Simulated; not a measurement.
# Se4Re4, LDA with spin-orbit coupling: a self-consistent calculation at fixed positions

Program: an electronic-structure code (development build), plane waves with its own PAW datasets. The cell is a known structure type with other elements put in, at an estimated volume. It was generated, and needn't be a real material.

## Input

Lengths are in Å, energies in eV and positions fractional. Keys for the starting density, mixing and convergence are left out.

```yaml
crystal:
  lattice:
    - [10.60045659, 0.0, 0.0]
    - [0.0, 3.68755565, 0.0]
    - [0.0, 0.0, 4.34799735]
  atoms:
    - { symbol: Se, position: [0.8495, 0.25, 0.5023] }
    - { symbol: Se, position: [0.6505, 0.75, 0.0023] }
    - { symbol: Se, position: [0.3495, 0.25, 0.9977] }
    - { symbol: Se, position: [0.1505, 0.75, 0.4977] }
    - { symbol: Re, position: [0.1221, 0.25, 0.1277], spin: 2, spin_axis: [1.0, 0.0, 0.0] }
    - { symbol: Re, position: [0.3779, 0.75, 0.6277], spin: 2, spin_axis: [1.0, 0.0, 0.0] }
    - { symbol: Re, position: [0.6221, 0.25, 0.3723], spin: 2, spin_axis: [1.0, 0.0, 0.0] }
    - { symbol: Re, position: [0.8779, 0.75, 0.8723], spin: 2, spin_axis: [1.0, 0.0, 0.0] }
kpoints:
  mp_grid: { grid: [2, 5, 4], shift: [0.5, 0.5, 0.5] }
magnetization:
  noncollinear: true
  spin_orbit: true
scf:
  occupations: { method: cold, width: 0.0791 }
hamiltonian:
  pseudopotentials: { kind: paw_fr }
  xc: lda
basis:
  ecutwfc: 420
```

## Result

- Free energy: -64057.4190 eV per cell, -8007.1774 eV per atom (its zero depends on the PAW datasets)
- Energy extrapolated to zero smearing: -64057.4182 eV per cell
- Valence electrons: 124
- k-points at the start of the run: 6
- Spin: spinor wavefunctions, with every site's spin moment under 0.01 μB

Electrons near each atom are the smooth valence density's integral over a sphere (radii in Å: Se 1.40, Re 1.40). The spheres may overlap, only waves up to 11 Å⁻¹ are summed, and the values aren't ionic charges.

| Atom | Electrons |
|---|---|
| Se 1 | 15.21 |
| Se 2 | 15.21 |
| Se 3 | 15.21 |
| Se 4 | 15.21 |
| Re 5 | 13.46 |
| Re 6 | 13.46 |
| Re 7 | 13.46 |
| Re 8 | 13.46 |

Long-wave Fourier components of the smooth valence density, as its integral over the cell times exp(-iG·r), in electrons:

| h k l | d, Å | Re | Im |
|---|---|---|---|
| 2 0 0 | 5.300 | -15.7 | 0.00 |
| 1 0 1 | 4.023 | -8.64 | 0.00 |
| 1 0 -1 | 4.023 | -8.64 | 0.00 |
| 2 0 1 | 3.362 | -27.2 | 0.00 |
| 2 0 -1 | 3.362 | 27.2 | 0.00 |
| 2 1 0 | 3.027 | 8.19 | 0.00 |
| 2 -1 0 | 3.027 | -8.19 | 0.00 |
| 0 1 1 | 2.812 | -21.4 | 0.00 |
| 0 1 -1 | 2.812 | 21.4 | 0.00 |
| 3 0 1 | 2.742 | 25.3 | 0.00 |
| 3 0 -1 | 2.742 | 25.3 | 0.00 |
| 1 1 1 | 2.718 | -46.9 | 0.00 |
| 1 1 -1 | 2.718 | -46.9 | 0.00 |
| 1 -1 1 | 2.718 | 46.9 | 0.00 |

This state isn't known to be the ground state.
